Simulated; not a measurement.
# Sn4Ir2, r2SCAN: a self-consistent calculation at fixed positions

Program: an electronic-structure code (development build), plane waves with its own PAW datasets. The cell is a known structure type with other elements put in, at an estimated volume. It was generated, and needn't be a real material.

## Input

Lengths are in Å, energies in eV and positions fractional. Keys for the starting density, mixing and convergence are left out.

```yaml
crystal:
  lattice:
    - [-3.209334, 3.209334, 2.859718]
    - [3.209334, -3.209334, 2.859718]
    - [3.209334, 3.209334, -2.859718]
  atoms:
    - { symbol: Sn, position: [0.665, 0.165, 0.83] }
    - { symbol: Sn, position: [0.165, 0.335, 0.5] }
    - { symbol: Sn, position: [0.335, 0.835, 0.17] }
    - { symbol: Sn, position: [0.835, 0.665, 0.5] }
    - { symbol: Ir, position: [0.25, 0.25, 0.0] }
    - { symbol: Ir, position: [0.75, 0.75, 0.0] }
kpoints:
  mp_grid: { grid: [4, 4, 4], shift: [0.0, 0.0, 0.0] }
magnetization:
  spin_polarized: false
scf:
  occupations: { method: tetrahedron }
  lower_state_search: "off"
hamiltonian:
  pseudopotentials: { kind: paw }
  xc: r2scan
basis:
  ecutwfc: 500
```

## Result

- Free energy: -48053.0410 eV per cell, -8008.8402 eV per atom (its zero depends on the PAW datasets)
- Valence electrons: 90
- k-points at the start of the run: 13
- Spin: not polarised

Electrons near each atom are the smooth valence density's integral over a sphere (radii in Å: Sn 1.40, Ir 1.40). The spheres may overlap, only waves up to 11 Å⁻¹ are summed, and the values aren't ionic charges.

| Atom | Electrons |
|---|---|
| Sn 1 | 12.32 |
| Sn 2 | 12.32 |
| Sn 3 | 12.32 |
| Sn 4 | 12.32 |
| Ir 5 | 16.14 |
| Ir 6 | 16.14 |

Long-wave Fourier components of the smooth valence density, as the integral over the cell of the density times exp(-iG·r), in electrons:

| h k l | d, Å | Re | Im |
|---|---|---|---|
| 0 0 1 | 4.539 | 15.6 | 0.00 |
| 1 -1 0 | 4.539 | 15.6 | 0.00 |
| 1 -1 1 | 3.209 | 4.81 | 0.00 |
| 1 -1 -1 | 3.209 | 4.81 | 0.00 |
| 1 1 -1 | 2.860 | 12.0 | 0.00 |
| 0 1 1 | 2.566 | 21.2 | 0.00 |
| 0 1 -2 | 2.566 | -21.2 | 0.00 |
| 1 0 1 | 2.566 | -21.2 | 0.00 |
| 1 0 -2 | 2.566 | 21.2 | 0.00 |
| 1 -2 0 | 2.566 | -21.2 | 0.00 |
| 1 -2 1 | 2.566 | 21.2 | 0.00 |
| 2 -1 0 | 2.566 | 21.2 | 0.00 |
| 2 -1 -1 | 2.566 | -21.2 | 0.00 |
| 0 2 -1 | 2.420 | -22.5 | 0.00 |

This state isn't known to be the ground state.
